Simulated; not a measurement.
# F8Ca2, PBEsol: a self-consistent calculation at fixed positions

Program: an electronic-structure code (development build), plane waves with its own PAW datasets. The cell is a known structure type with other elements put in, then strained and with its atoms displaced. It was generated, and needn't be a real material.

## Input

Lengths are in Å, energies in eV and positions fractional. Keys for the starting density, mixing and convergence are left out.

```yaml
crystal:
  lattice:
    - [5.342045, 0.035897, -0.127507]
    - [0.0418, 5.897254, -0.188435]
    - [-1.854835, -0.161878, 4.913343]
  atoms:
    - { symbol: F, position: [0.235458, 0.111337, 0.002091] }
    - { symbol: F, position: [0.782816, 0.09766, 0.508763] }
    - { symbol: F, position: [0.764607, 0.901497, 0.000988] }
    - { symbol: F, position: [0.211145, 0.901995, 0.48524] }
    - { symbol: Ca, position: [0.009671, 0.162966, 0.24655] }
    - { symbol: Ca, position: [0.995704, 0.836427, 0.753827] }
    - { symbol: F, position: [0.731056, 0.356476, 0.015232] }
    - { symbol: F, position: [0.253863, 0.359739, 0.478393] }
    - { symbol: F, position: [0.266118, 0.639653, 0.993449] }
    - { symbol: F, position: [0.754737, 0.631132, 0.510598] }
kpoints:
  mp_grid: { grid: [4, 3, 4], shift: [0.5, 0.5, 0.5] }
magnetization:
  spin_polarized: false
scf:
  occupations: { method: fermi_dirac, width: 0.1219 }
  lower_state_search: "off"
hamiltonian:
  pseudopotentials: { kind: paw }
  xc: pbesol
basis:
  ecutwfc: 420
```

## Result

- Free energy: -9983.5960 eV per cell, -998.3596 eV per atom (its zero depends on the PAW datasets)
- Energy extrapolated to zero smearing: -9983.0755 eV per cell
- Valence electrons: 76
- k-points at the start of the run: 24
- Spin: not polarised

Electrons near each atom are the smooth valence density's integral over a sphere (radii in Å: F 0.96, Ca 1.40). The spheres may overlap, only waves up to 11 Å⁻¹ are summed, and the values aren't ionic charges.

| Atom | Electrons |
|---|---|
| F 1 | 6.57 |
| F 2 | 6.54 |
| F 3 | 6.57 |
| F 4 | 6.56 |
| Ca 5 | 9.78 |
| Ca 6 | 9.57 |
| F 7 | 6.48 |
| F 8 | 6.57 |
| F 9 | 6.48 |
| F 10 | 6.54 |

Long-wave Fourier components of the smooth valence density, as its integral over the cell times exp(-iG·r), in electrons:

| h k l | d, Å | Re | Im |
|---|---|---|---|
| 0 1 0 | 5.888 | 12.7 | -0.75 |
| 1 0 0 | 4.953 | 17.9 | -0.23 |
| 0 0 1 | 4.861 | 0.41 | -1.17 |
| 1 0 -1 | 4.389 | -0.72 | -0.16 |
| 0 1 -1 | 3.869 | 12.8 | -0.40 |
| 1 -1 0 | 3.809 | 11.7 | -0.37 |
| 1 1 0 | 3.772 | 9.92 | 0.53 |
| 0 1 1 | 3.639 | -12.0 | -0.12 |
| 1 1 -1 | 3.602 | 15.4 | 0.26 |
| 1 -1 -1 | 3.442 | -14.1 | 1.25 |
| 1 0 1 | 2.958 | -4.01 | -0.13 |
| 0 2 0 | 2.944 | -2.56 | -0.37 |
| 1 -1 1 | 2.691 | 4.36 | 0.54 |
| 2 0 -1 | 2.644 | 0.94 | -1.25 |

This state isn't known to be the ground state.
